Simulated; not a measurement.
# Fe2Be4O8, a composed functional +U: a self-consistent calculation at fixed positions

Program: an electronic-structure code (development build), plane waves with its own PAW datasets. The cell is a known structure type with other elements put in, at an estimated volume. It was generated, and needn't be a real material.

## Input

Lengths are in Å, energies in eV and positions fractional. Keys for the starting density, mixing and convergence are left out.

```yaml
crystal:
  lattice:
    - [2.75825874, 0.0, 0.0]
    - [1.37912887, -4.55210567, 0.0]
    - [0.0, 0.0, -9.32654051]
  atoms:
    - { symbol: Fe, position: [0.1128, 0.7744, 0.75] }
    - { symbol: Fe, position: [0.8872, 0.2256, 0.25] }
    - { symbol: Be, position: [0.3686, 0.2628, 0.9286] }
    - { symbol: Be, position: [0.6314, 0.7372, 0.4286] }
    - { symbol: Be, position: [0.6314, 0.7372, 0.0714] }
    - { symbol: Be, position: [0.3686, 0.2628, 0.5714] }
    - { symbol: O, position: [0.0, 0.0, 0.0] }
    - { symbol: O, position: [0.0, 0.0, 0.5] }
    - { symbol: O, position: [0.4656, 0.0688, 0.75] }
    - { symbol: O, position: [0.5344, 0.9312, 0.25] }
    - { symbol: O, position: [0.264, 0.472, 0.3891] }
    - { symbol: O, position: [0.736, 0.528, 0.8891] }
    - { symbol: O, position: [0.736, 0.528, 0.6109] }
    - { symbol: O, position: [0.264, 0.472, 0.1109] }
kpoints:
  mp_grid: { grid: [7, 4, 2], shift: [0.5, 0.0, 0.5] }
magnetization:
  spin_polarized: false
scf:
  occupations: { method: fermi_dirac }
  lower_state_search: "off"
hamiltonian:
  pseudopotentials: { kind: paw }
  xc: { exchange: b88, correlation: pbe }
  hubbard:
    projectors: all-electron-ortho-atomic
    sites: [{ species: Fe, l: d, u_eff: 6.68 }]
basis:
  ecutwfc: 420
```

## Result

- Free energy: -13885.3436 eV per cell, -991.8103 eV per atom (its zero depends on the PAW datasets)
- Energy extrapolated to zero smearing: -13885.2538 eV per cell
- Valence electrons: 88
- k-points at the start of the run: 15
- Spin: not polarised

Electrons near each atom are the smooth valence density's integral over a sphere (radii in Å: Fe 1.40, Be 1.31, O 0.95). The spheres may overlap, only waves up to 11 Å⁻¹ are summed, and the values aren't ionic charges.

| Atom | Electrons |
|---|---|
| Fe 1 | 15.75 |
| Fe 2 | 15.75 |
| Be 3 | 2.55 |
| Be 4 | 2.55 |
| Be 5 | 2.55 |
| Be 6 | 2.55 |
| O 7 | 5.61 |
| O 8 | 5.61 |
| O 9 | 5.70 |
| O 10 | 5.70 |
| O 11 | 5.63 |
| O 12 | 5.63 |
| O 13 | 5.63 |
| O 14 | 5.63 |

Eigenvalues of the Hubbard occupation matrices (for one spin):

- Fe 1 3d: 0.21 0.35 0.58 0.98 0.99
- Fe 2 3d: 0.21 0.35 0.58 0.98 0.99

Long-wave Fourier components of the smooth valence density, as its integral over the cell times exp(-iG·r), in electrons:

| h k l | d, Å | Re | Im |
|---|---|---|---|
| 0 0 2 | 4.663 | -20.5 | 0.00 |
| 0 1 0 | 4.552 | 3.13 | 0.00 |
| 0 1 1 | 4.091 | -21.9 | 0.00 |
| 0 1 -1 | 4.091 | 21.9 | 0.00 |
| 0 1 2 | 3.257 | -6.03 | 0.00 |
| 0 1 -2 | 3.257 | -6.03 | 0.00 |
| 1 0 0 | 2.640 | 13.9 | 0.00 |
| 1 1 0 | 2.640 | 13.9 | 0.00 |
| 0 1 3 | 2.567 | 15.4 | 0.00 |
| 0 1 -3 | 2.567 | -15.4 | 0.00 |
| 1 0 1 | 2.540 | 5.22 | 0.00 |
| 1 0 -1 | 2.540 | -5.22 | 0.00 |
| 1 1 1 | 2.540 | -5.22 | 0.00 |
| 1 1 -1 | 2.540 | 5.22 | 0.00 |

A later search on this cell and these settings reached a state 19 meV per atom lower, so the state above isn't the ground state.
